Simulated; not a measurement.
# Cl6Cd4Cs2, PBE: a self-consistent calculation at fixed positions

Program: an electronic-structure code (development build), plane waves with its own PAW datasets. The cell is a known structure type with other elements put in, then strained and with its atoms displaced. It was generated, and needn't be a real material.

## Input

Lengths are in Å, energies in eV and positions fractional. Keys for the starting density, mixing and convergence are left out.

```yaml
crystal:
  lattice:
    - [5.155327, 6.291005, 0.170959]
    - [4.98242, -6.152883, -0.195688]
    - [0.014618, -0.173139, -6.015862]
  atoms:
    - { symbol: Cl, position: [0.615201, 0.817128, 0.773866] }
    - { symbol: Cl, position: [0.378724, 0.192669, 0.259605] }
    - { symbol: Cl, position: [0.815508, 0.62586, 0.255776] }
    - { symbol: Cl, position: [0.179457, 0.385205, 0.72835] }
    - { symbol: Cd, position: [0.849262, 0.856635, 0.02192] }
    - { symbol: Cd, position: [0.162387, 0.165953, 0.518705] }
    - { symbol: Cd, position: [0.16814, 0.178467, 0.995965] }
    - { symbol: Cd, position: [0.84783, 0.845539, 0.477492] }
    - { symbol: Cs, position: [0.690977, 0.307648, 0.75351] }
    - { symbol: Cs, position: [0.328783, 0.676199, 0.223335] }
    - { symbol: Cl, position: [0.126652, 0.873246, 0.749036] }
    - { symbol: Cl, position: [0.872082, 0.117886, 0.273294] }
kpoints:
  mp_grid: { grid: [3, 3, 3], shift: [0.5, 0.0, 0.0] }
magnetization:
  spin_polarized: false
scf:
  occupations: { method: fermi_dirac }
  lower_state_search: "off"
hamiltonian:
  pseudopotentials: { kind: paw }
  xc: pbe
basis:
  ecutwfc: 420
```

## Result

- Free energy: -50840.9453 eV per cell, -4236.7454 eV per atom (its zero depends on the PAW datasets)
- Energy extrapolated to zero smearing: -50840.8552 eV per cell
- Valence electrons: 140
- k-points at the start of the run: 14
- Spin: not polarised

Electrons near each atom are the smooth valence density's integral over a sphere (radii in Å: Cl 1.28, Cd 1.40, Cs 1.40). The spheres may overlap, only waves up to 11 Å⁻¹ are summed, and the values aren't ionic charges.

| Atom | Electrons |
|---|---|
| Cl 1 | 6.28 |
| Cl 2 | 6.36 |
| Cl 3 | 6.47 |
| Cl 4 | 6.50 |
| Cd 5 | 19.01 |
| Cd 6 | 19.04 |
| Cd 7 | 19.05 |
| Cd 8 | 19.01 |
| Cs 9 | 6.67 |
| Cs 10 | 6.68 |
| Cl 11 | 6.23 |
| Cl 12 | 6.30 |

Long-wave Fourier components of the smooth valence density, as its integral over the cell times exp(-iG·r), in electrons:

| h k l | d, Å | Re | Im |
|---|---|---|---|
| 1 0 0 | 7.962 | 39.3 | -1.44 |
| 0 1 0 | 7.749 | 38.5 | -2.72 |
| 1 -1 0 | 6.212 | 70.8 | 3.55 |
| 0 0 1 | 6.008 | 0.00 | -2.29 |
| 1 1 0 | 5.067 | -25.7 | 3.83 |
| 1 0 -1 | 4.873 | -8.16 | 0.24 |
| 0 1 1 | 4.845 | 5.53 | 0.03 |
| 1 0 1 | 4.723 | 4.02 | -1.28 |
| 0 1 -1 | 4.657 | -5.86 | 2.29 |
| 1 -1 -1 | 4.450 | 0.86 | 6.52 |
| 1 -1 1 | 4.198 | -2.11 | -2.16 |
| 2 0 0 | 3.981 | -36.9 | 2.73 |
| 1 1 1 | 3.885 | 6.71 | 0.94 |
| 0 2 0 | 3.874 | -38.1 | 3.65 |

This state isn't known to be the ground state.
